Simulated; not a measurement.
# CsNbO3, PBE +U with spin-orbit coupling: a self-consistent calculation at fixed positions

Program: an electronic-structure code (development build), plane waves with its own PAW datasets. The cell is a known structure type with other elements put in, at an estimated volume. It was generated, and needn't be a real material.

## Input

Lengths are in Å, energies in eV and positions fractional. Keys for the starting density, mixing and convergence are left out.

```yaml
crystal:
  lattice:
    - [-4.016037, 0.0, 0.0]
    - [0.0, -2.929031, 2.949979]
    - [0.0, 2.929031, 2.949979]
  atoms:
    - { symbol: Cs, position: [0.0, 0.0, 0.0] }
    - { symbol: Nb, position: [0.5, 0.5206, 0.5206], spin: 1, spin_axis: [0.0, 0.70458, 0.70962] }
    - { symbol: O, position: [0.0, 0.4644, 0.4644] }
    - { symbol: O, position: [0.5, 0.9632, 0.4906] }
    - { symbol: O, position: [0.5, 0.4906, 0.9632] }
kpoints:
  mp_grid: { grid: [5, 4, 4], shift: [0.0, 0.5, 0.5] }
magnetization:
  noncollinear: true
  spin_orbit: true
scf:
  occupations: { method: fermi_dirac, width: 0.0253 }
hamiltonian:
  pseudopotentials: { kind: paw_fr }
  xc: pbe
  hubbard:
    projectors: all-electron-ortho-atomic
    sites: [{ species: Nb, l: d, u_eff: 3.76 }]
basis:
  ecutwfc: 420
```

## Result

- Free energy: -11930.4470 eV per cell, -2386.0894 eV per atom (its zero depends on the PAW datasets)
- Energy extrapolated to zero smearing: -11930.4470 eV per cell
- Valence electrons: 40
- k-points at the start of the run: 40
- Spin: spinor wavefunctions, with every site's spin moment under 0.01 μB

Electrons near each atom are the smooth valence density's integral over a sphere (radii in Å: Cs 1.40, Nb 1.40, O 0.95). The spheres may overlap, only waves up to 11 Å⁻¹ are summed, and the values aren't ionic charges.

| Atom | Electrons |
|---|---|
| Cs 1 | 6.85 |
| Nb 2 | 11.96 |
| O 3 | 5.75 |
| O 4 | 5.77 |
| O 5 | 5.77 |

Eigenvalues of the Hubbard occupation matrices (spin and orbital together):

- Nb 2 4d: 0.28 0.28 0.29 0.29 0.29 0.29 0.34 0.34 0.35 0.35

Long-wave Fourier components of the smooth valence density, as the integral over the cell of the density times exp(-iG·r), in electrons:

| h k l | d, Å | Re | Im |
|---|---|---|---|
| 0 0 1 | 4.157 | -8.85 | 0.90 |
| 0 1 0 | 4.157 | -8.85 | 0.90 |
| 1 0 0 | 4.016 | -8.80 | 0.00 |
| 0 1 1 | 2.950 | 4.64 | -2.38 |
| 0 1 -1 | 2.929 | 4.96 | 0.00 |
| 1 0 1 | 2.888 | 4.83 | -2.60 |
| 1 0 -1 | 2.888 | 4.83 | 2.60 |
| 1 1 0 | 2.888 | 4.83 | -2.60 |
| 1 -1 0 | 2.888 | 4.83 | 2.60 |
| 1 1 1 | 2.377 | 7.31 | 5.13 |
| 1 -1 -1 | 2.377 | 7.31 | -5.13 |
| 1 1 -1 | 2.366 | 7.67 | 0.00 |
| 1 -1 1 | 2.366 | 7.67 | 0.00 |
| 0 0 2 | 2.079 | 13.6 | 2.24 |

This state isn't known to be the ground state.
